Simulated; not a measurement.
# Mn3Sb, PBE: a self-consistent calculation at fixed positions

Program: an electronic-structure code (development build), plane waves with its own PAW datasets. The cell is a known structure type with other elements put in, at an estimated volume. It was generated, and needn't be a real material.

## Input

Lengths are in Å, energies in eV and positions fractional. Keys for the starting density, mixing and convergence are left out.

```yaml
crystal:
  lattice:
    - [0.0, 3.23704986, 3.23704986]
    - [3.23704986, 0.0, 3.23704986]
    - [3.23704986, 3.23704986, 0.0]
  atoms:
    - { symbol: Mn, position: [0.0, 0.0, 0.0], spin: 3.0, spin_axis: [0.0, 0.0, 1.0] }
    - { symbol: Mn, position: [0.25, 0.25, 0.25], spin: 3.0, spin_axis: [0.86603, 0.0, -0.5] }
    - { symbol: Mn, position: [0.5, 0.5, 0.5], spin: 3.0, spin_axis: [-0.86603, 0.0, -0.5] }
    - { symbol: Sb, position: [0.75, 0.75, 0.75] }
kpoints:
  mp_grid: { grid: [5, 5, 5], shift: [0.0, 0.0, 0.0] }
magnetization:
  noncollinear: true
  spin_orbit: false
scf:
  occupations: { method: fermi_dirac }
hamiltonian:
  pseudopotentials: { kind: paw }
  xc: pbe
basis:
  ecutwfc: 420
```

## Result

The moments were held by a constraint that the input above leaves out: spin_locking {"lock_directions": true}.

- Free energy: -18179.8477 eV per cell, -4544.9619 eV per atom (its zero depends on the PAW datasets)
- Energy extrapolated to zero smearing: -18179.7682 eV per cell
- Valence electrons: 60
- k-points at the start of the run: 10
- Spin: spinor wavefunctions
- Total spin moment of the cell: about (0.5, 0.0, -0.3) μB

Electrons near each atom are the smooth valence density's integral over a sphere (radii in Å: Mn 1.40, Sb 1.40). The spheres may overlap, only waves up to 11 Å⁻¹ are summed, and the values aren't ionic charges. The spin moments are the program's own, under a smooth weight round each atom that overlaps its neighbours', so an atom can show some of a neighbour's spin and they needn't add up to the total.

| Atom | Electrons | Spin moment (x, y, z), μB |
|---|---|---|
| Mn 1 | 14.29 | 0.01, 0.00, 2.73 |
| Mn 2 | 14.18 | 2.76, 0.00, -1.59 |
| Mn 3 | 14.29 | -2.36, 0.00, -1.38 |
| Sb 4 | 13.21 | 0.02, 0.00, -0.01 |

Long-wave Fourier components of the smooth valence density, as its integral over the cell times exp(-iG·r), in electrons:

| h k l | d, Å | Re | Im |
|---|---|---|---|
| 0 1 0 | 3.738 | 0.00 | -1.27 |
| 1 0 0 | 3.738 | 0.00 | -1.27 |
| 0 0 1 | 3.738 | 0.00 | -1.27 |
| 1 1 1 | 3.738 | 0.00 | 1.27 |
| 0 1 1 | 3.237 | 1.48 | 0.00 |
| 1 0 1 | 3.237 | 1.48 | 0.00 |
| 1 1 0 | 3.237 | 1.48 | 0.00 |
| 0 1 -1 | 2.289 | 32.4 | 0.00 |
| 1 0 -1 | 2.289 | 32.4 | 0.00 |
| 1 2 1 | 2.289 | 32.4 | 0.00 |
| 1 -1 0 | 2.289 | 32.4 | 0.00 |
| 2 1 1 | 2.289 | 32.4 | 0.00 |
| 1 1 2 | 2.289 | 32.4 | 0.00 |
| 0 2 1 | 1.952 | 0.00 | 1.64 |
